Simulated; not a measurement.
# Cs2Au2Te2, PBE: a self-consistent calculation at fixed positions

Program: an electronic-structure code (development build), plane waves with its own PAW datasets. The cell is a slab in vacuum. It was generated, and needn't be a real material.

## Input

Lengths are in Å, energies in eV and positions fractional. Keys for the starting density, mixing and convergence are left out.

```yaml
crystal:
  lattice:
    - [5.357931, 0.0, 0.0]
    - [0.016246, 7.195301, 0.0]
    - [0.0, 0.0, 14.0622]
  atoms:
    - { symbol: Cs, position: [0.500133, 0.707886, 0.277182] }
    - { symbol: Cs, position: [0.499329, 0.288816, 0.058756] }
    - { symbol: Au, position: [0.009045, 0.022343, 0.168416] }
    - { symbol: Au, position: [0.031969, 0.022963, 0.406036] }
    - { symbol: Te, position: [0.968707, 0.285164, 0.260853] }
    - { symbol: Te, position: [0.023373, 0.714574, 0.037868] }
kpoints:
  mp_grid: { grid: [4, 3, 1], shift: [0.5, 0.5, 0.0] }
magnetization:
  spin_polarized: false
scf:
  occupations: { method: gaussian, width: 0.0137 }
  lower_state_search: "off"
hamiltonian:
  pseudopotentials: { kind: paw }
  xc: pbe
basis:
  ecutwfc: 420
```

## Result

- Free energy: -51601.2110 eV per cell, -8600.2018 eV per atom (its zero depends on the PAW datasets)
- Energy extrapolated to zero smearing: -51601.2110 eV per cell
- Valence electrons: 88
- k-points at the start of the run: 6
- Spin: not polarised

Electrons near each atom are the smooth valence density's integral over a sphere (radii in Å: Cs 1.40, Au 1.40, Te 1.40). The spheres may overlap, only waves up to 11 Å⁻¹ are summed, and the values aren't ionic charges.

| Atom | Electrons |
|---|---|
| Cs 1 | 6.67 |
| Cs 2 | 6.68 |
| Au 3 | 17.98 |
| Au 4 | 17.67 |
| Te 5 | 14.26 |
| Te 6 | 14.00 |

Long-wave Fourier components of the smooth valence density, as its integral over the cell times exp(-iG·r), in electrons:

| h k l | d, Å | Re | Im |
|---|---|---|---|
| 0 0 1 | 14.062 | 14.3 | -57.1 |
| 0 1 0 | 7.195 | 24.5 | -4.79 |
| 0 0 2 | 7.031 | -5.20 | -5.92 |
| 0 1 1 | 6.405 | -19.7 | -9.66 |
| 0 1 -1 | 6.405 | 0.05 | 26.1 |
| 1 0 0 | 5.358 | 46.0 | -3.54 |
| 0 1 2 | 5.029 | 0.56 | 17.3 |
| 0 1 -2 | 5.029 | -3.62 | 12.1 |
| 1 0 1 | 5.007 | 1.56 | -30.1 |
| 1 0 -1 | 5.007 | 2.59 | 30.4 |
| 0 0 3 | 4.687 | 4.97 | -10.8 |
| 1 1 0 | 4.302 | 29.8 | -7.83 |
| 1 -1 0 | 4.293 | 22.9 | 0.14 |
| 1 0 2 | 4.262 | -1.37 | -5.90 |

This state isn't known to be the ground state.
